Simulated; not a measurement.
# SnNbRh, a composed functional: a self-consistent calculation at fixed positions

Program: an electronic-structure code (development build), plane waves with its own PAW datasets. The cell matches entry 1523921 of the Crystallography Open Database, at 1.031 times its volume per atom.

## Input

Lengths are in Å, energies in eV and positions fractional. Keys for the starting density, mixing and convergence are left out.

```yaml
crystal:
  lattice:
    - [0.0, 3.09731424, 3.09731424]
    - [3.09731424, 0.0, 3.09731424]
    - [3.09731424, 3.09731424, 0.0]
  atoms:
    - { symbol: Sn, position: [0.25, 0.25, 0.25] }
    - { symbol: Nb, position: [0.0, 0.0, 0.0] }
    - { symbol: Rh, position: [0.5, 0.5, 0.5] }
kpoints:
  mp_grid: { grid: [5, 5, 5], shift: [0.0, 0.0, 0.0] }
magnetization:
  spin_polarized: false
scf:
  occupations: { method: fermi_dirac }
  lower_state_search: "off"
hamiltonian:
  pseudopotentials: { kind: paw }
  xc:
    exchange: { pbe: { weight: 1.0, kappa: 0.588, mu: 0.2209 } }
    correlation: lyp
basis:
  ecutwfc: 420
```

## Result

- Free energy: -16956.8830 eV per cell, -5652.2943 eV per atom (its zero depends on the PAW datasets)
- Energy extrapolated to zero smearing: -16956.8221 eV per cell
- Valence electrons: 44
- k-points at the start of the run: 10
- Spin: not polarised

Electrons near each atom are the smooth valence density's integral over a sphere (radii in Å: Sn 1.40, Nb 1.40, Rh 1.40). The spheres may overlap, only waves up to 11 Å⁻¹ are summed, and the values aren't ionic charges.

| Atom | Electrons |
|---|---|
| Sn 1 | 12.85 |
| Nb 2 | 11.31 |
| Rh 3 | 16.30 |

Long-wave Fourier components of the smooth valence density, as its integral over the cell times exp(-iG·r), in electrons:

| h k l | d, Å | Re | Im |
|---|---|---|---|
| 0 1 0 | 3.576 | -4.20 | -9.35 |
| 1 0 0 | 3.576 | -4.20 | -9.35 |
| 1 1 1 | 3.576 | -4.20 | 9.35 |
| 0 0 1 | 3.576 | -4.20 | -9.35 |
| 0 1 1 | 3.097 | 9.56 | 0.00 |
| 1 0 1 | 3.097 | 9.56 | 0.00 |
| 1 1 0 | 3.097 | 9.56 | 0.00 |
| 1 1 2 | 2.190 | 17.9 | 0.00 |
| 1 2 1 | 2.190 | 17.9 | 0.00 |
| 1 -1 0 | 2.190 | 17.9 | 0.00 |
| 2 1 1 | 2.190 | 17.9 | 0.00 |
| 0 1 -1 | 2.190 | 17.9 | 0.00 |
| 1 0 -1 | 2.190 | 17.9 | 0.00 |
| 2 2 1 | 1.868 | -2.66 | -4.64 |

This state isn't known to be the ground state.
